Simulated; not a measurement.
# Sr2N4C4Zr4S2, r2SCAN: a self-consistent calculation at fixed positions

Program: an electronic-structure code (development build), plane waves with its own PAW datasets. The cell is a stack of two films. It was generated, and needn't be a real material.

## Input

Lengths are in Å, energies in eV and positions fractional. Keys for the starting density, mixing and convergence are left out.

```yaml
crystal:
  lattice:
    - [3.71505, 0.027978, -0.07288]
    - [1.833294, -3.284585, 0.012236]
    - [-0.450478, -0.347417, 22.77457]
  atoms:
    - { symbol: Sr, position: [0.739555, 0.512986, 0.093392] }
    - { symbol: Sr, position: [0.38938, 0.18266, 0.349359] }
    - { symbol: "N", position: [0.401714, 0.156268, 0.036334] }
    - { symbol: "N", position: [0.081664, 0.846269, 0.287758] }
    - { symbol: "N", position: [0.049572, 0.846683, 0.164927] }
    - { symbol: "N", position: [0.735674, 0.502902, 0.41759] }
    - { symbol: C, position: [0.057341, 0.823387, 0.22266] }
    - { symbol: C, position: [0.702284, 0.52343, 0.47843] }
    - { symbol: Zr, position: [0.143597, 0.700091, 0.722911] }
    - { symbol: Zr, position: [0.472416, 0.070161, 0.946039] }
    - { symbol: Zr, position: [0.107208, 0.730219, 0.854028] }
    - { symbol: Zr, position: [0.473636, 0.028786, 0.634174] }
    - { symbol: C, position: [0.809256, 0.392675, 0.676286] }
    - { symbol: C, position: [0.824011, 0.373729, 0.898251] }
    - { symbol: S, position: [0.459744, 0.028882, 0.78857] }
    - { symbol: S, position: [0.116641, 0.730424, 0.567987] }
kpoints:
  mp_grid: { grid: [6, 6, 1], shift: [0.0, 0.0, 0.0] }
magnetization:
  spin_polarized: false
scf:
  occupations: { method: fermi_dirac }
  lower_state_search: "off"
hamiltonian:
  pseudopotentials: { kind: paw }
  xc: r2scan
basis:
  ecutwfc: 500
```

## Result

- Free energy: -28256.0481 eV per cell, -1766.0030 eV per atom (its zero depends on the PAW datasets)
- Energy extrapolated to zero smearing: -28255.9740 eV per cell
- Valence electrons: 116
- k-points at the start of the run: 20
- Spin: not polarised

Electrons near each atom are the smooth valence density's integral over a sphere (radii in Å: Sr 1.40, N 1.02, C 1.06, Zr 1.40, S 1.32). The spheres may overlap, only waves up to 11 Å⁻¹ are summed, and the values aren't ionic charges.

| Atom | Electrons |
|---|---|
| Sr 1 | 8.10 |
| Sr 2 | 8.07 |
| N 3 | 4.74 |
| N 4 | 4.88 |
| N 5 | 5.09 |
| N 6 | 4.96 |
| C 7 | 4.21 |
| C 8 | 3.63 |
| Zr 9 | 10.23 |
| Zr 10 | 10.15 |
| Zr 11 | 10.24 |
| Zr 12 | 10.11 |
| C 13 | 3.81 |
| C 14 | 3.79 |
| S 15 | 5.67 |
| S 16 | 5.29 |

Long-wave Fourier components of the smooth valence density, as its integral over the cell times exp(-iG·r), in electrons:

| h k l | d, Å | Re | Im |
|---|---|---|---|
| 0 0 1 | 22.754 | 6.98 | 17.3 |
| 0 0 2 | 11.377 | -7.57 | 1.88 |
| 0 0 3 | 7.585 | 10.3 | 0.24 |
| 0 0 4 | 5.689 | -15.0 | 3.44 |
| 0 0 5 | 4.551 | -7.56 | -1.87 |
| 0 0 6 | 3.792 | -2.20 | -0.50 |
| 0 1 0 | 3.297 | 6.29 | 8.72 |
| 0 1 1 | 3.277 | 0.24 | -0.12 |
| 1 0 0 | 3.255 | -1.66 | -7.27 |
| 0 0 7 | 3.251 | -1.39 | -2.76 |
| 0 1 -1 | 3.249 | 8.55 | -3.54 |
| 1 0 -1 | 3.244 | -5.64 | 1.84 |
| 1 1 0 | 3.216 | -4.88 | 7.52 |
| 1 0 1 | 3.200 | 5.29 | -4.14 |

This state isn't known to be the ground state.
